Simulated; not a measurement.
# Ge4O12Li7, a composed functional: a self-consistent calculation at fixed positions

Program: an electronic-structure code (development build), plane waves with its own PAW datasets. The cell is a crystal's, with a point defect. It was generated, and needn't be a real material.

## Input

Lengths are in Å, energies in eV and positions fractional. Keys for the starting density, mixing and convergence are left out.

```yaml
crystal:
  lattice:
    - [-0.026675, 5.659568, -0.048892]
    - [4.870437, -2.853227, 0.007652]
    - [0.03377, 0.086402, -9.815165]
  atoms:
    - { symbol: Ge, position: [0.179158, 0.001572, 0.249444] }
    - { symbol: Ge, position: [0.174802, 0.00447, 0.750418] }
    - { symbol: Ge, position: [0.818313, 0.000996, 0.995152] }
    - { symbol: Ge, position: [0.826377, 0.005445, 0.500403] }
    - { symbol: O, position: [0.125103, 0.987146, 0.060602] }
    - { symbol: O, position: [0.13585, 7.2e-05, 0.567901] }
    - { symbol: O, position: [0.867412, 0.997848, 0.316741] }
    - { symbol: O, position: [0.872417, 0.994135, 0.815609] }
    - { symbol: Li, position: [0.515213, 0.346605, 0.991632] }
    - { symbol: Li, position: [0.487475, 0.651321, 0.243216] }
    - { symbol: Li, position: [0.477759, 0.644546, 0.742536] }
    - { symbol: Li, position: [0.169895, 0.649327, 0.489916] }
    - { symbol: Li, position: [0.172135, 0.650479, 0.992317] }
    - { symbol: Li, position: [0.838443, 0.353793, 0.238395] }
    - { symbol: Li, position: [0.820187, 0.348069, 0.739116] }
    - { symbol: O, position: [0.470433, 0.30068, 0.293113] }
    - { symbol: O, position: [0.463884, 0.297638, 0.797762] }
    - { symbol: O, position: [0.528783, 0.695213, 0.044631] }
    - { symbol: O, position: [0.529533, 0.694321, 0.550662] }
    - { symbol: O, position: [0.166737, 0.699818, 0.299128] }
    - { symbol: O, position: [0.163575, 0.695515, 0.795311] }
    - { symbol: O, position: [0.83717, 0.301945, 0.046958] }
    - { symbol: O, position: [0.837819, 0.306225, 0.547595] }
kpoints:
  mp_grid: { grid: [4, 4, 2], shift: [0.5, 0.0, 0.5] }
magnetization:
  spin_polarized: false
scf:
  occupations: { method: fermi_dirac }
  lower_state_search: "off"
hamiltonian:
  pseudopotentials: { kind: paw }
  xc:
    exchange: { pbe: { weight: 1.0, kappa: 1.228, mu: 0.1373 } }
    correlation: pbe
total_charge: -2
basis:
  ecutwfc: 420
```

## Result

- Free energy: -25183.6446 eV per cell, -1094.9411 eV per atom (its zero depends on the PAW datasets)
- Energy extrapolated to zero smearing: -25183.6085 eV per cell
- Valence electrons: 151
- k-points at the start of the run: 16
- Spin: not polarised

Electrons near each atom are the smooth valence density's integral over a sphere (radii in Å: Ge 1.40, O 0.95, Li 1.40). The spheres may overlap, only waves up to 11 Å⁻¹ are summed, and the values aren't ionic charges.

| Atom | Electrons |
|---|---|
| Ge 1 | 14.77 |
| Ge 2 | 15.03 |
| Ge 3 | 14.92 |
| Ge 4 | 14.69 |
| O 5 | 5.73 |
| O 6 | 5.74 |
| O 7 | 5.77 |
| O 8 | 5.82 |
| Li 9 | 3.42 |
| Li 10 | 3.37 |
| Li 11 | 3.49 |
| Li 12 | 3.51 |
| Li 13 | 3.51 |
| Li 14 | 3.47 |
| Li 15 | 3.48 |
| O 16 | 5.74 |
| O 17 | 5.81 |
| O 18 | 5.78 |
| O 19 | 5.71 |
| O 20 | 5.77 |
| O 21 | 5.75 |
| O 22 | 5.78 |
| O 23 | 5.75 |

Long-wave Fourier components of the smooth valence density, as its integral over the cell times exp(-iG·r), in electrons:

| h k l | d, Å | Re | Im |
|---|---|---|---|
| 0 0 1 | 9.814 | 2.90 | 1.03 |
| 1 -1 0 | 4.910 | 18.9 | 1.80 |
| 0 0 2 | 4.907 | -2.15 | 0.14 |
| 1 0 0 | 4.869 | 22.4 | -0.64 |
| 0 1 0 | 4.857 | 44.1 | 1.49 |
| 1 -1 1 | 4.412 | 0.88 | -0.82 |
| 1 0 1 | 4.394 | -2.55 | 0.76 |
| 1 -1 -1 | 4.371 | 1.44 | -3.12 |
| 0 1 1 | 4.365 | -0.69 | -0.89 |
| 0 1 -1 | 4.341 | -1.20 | -1.67 |
| 1 0 -1 | 4.330 | -2.47 | 0.15 |
| 1 -1 2 | 3.491 | -0.85 | 41.0 |
| 1 0 2 | 3.489 | 3.76 | 38.5 |
| 0 1 2 | 3.464 | 0.65 | 2.95 |

This state isn't known to be the ground state.
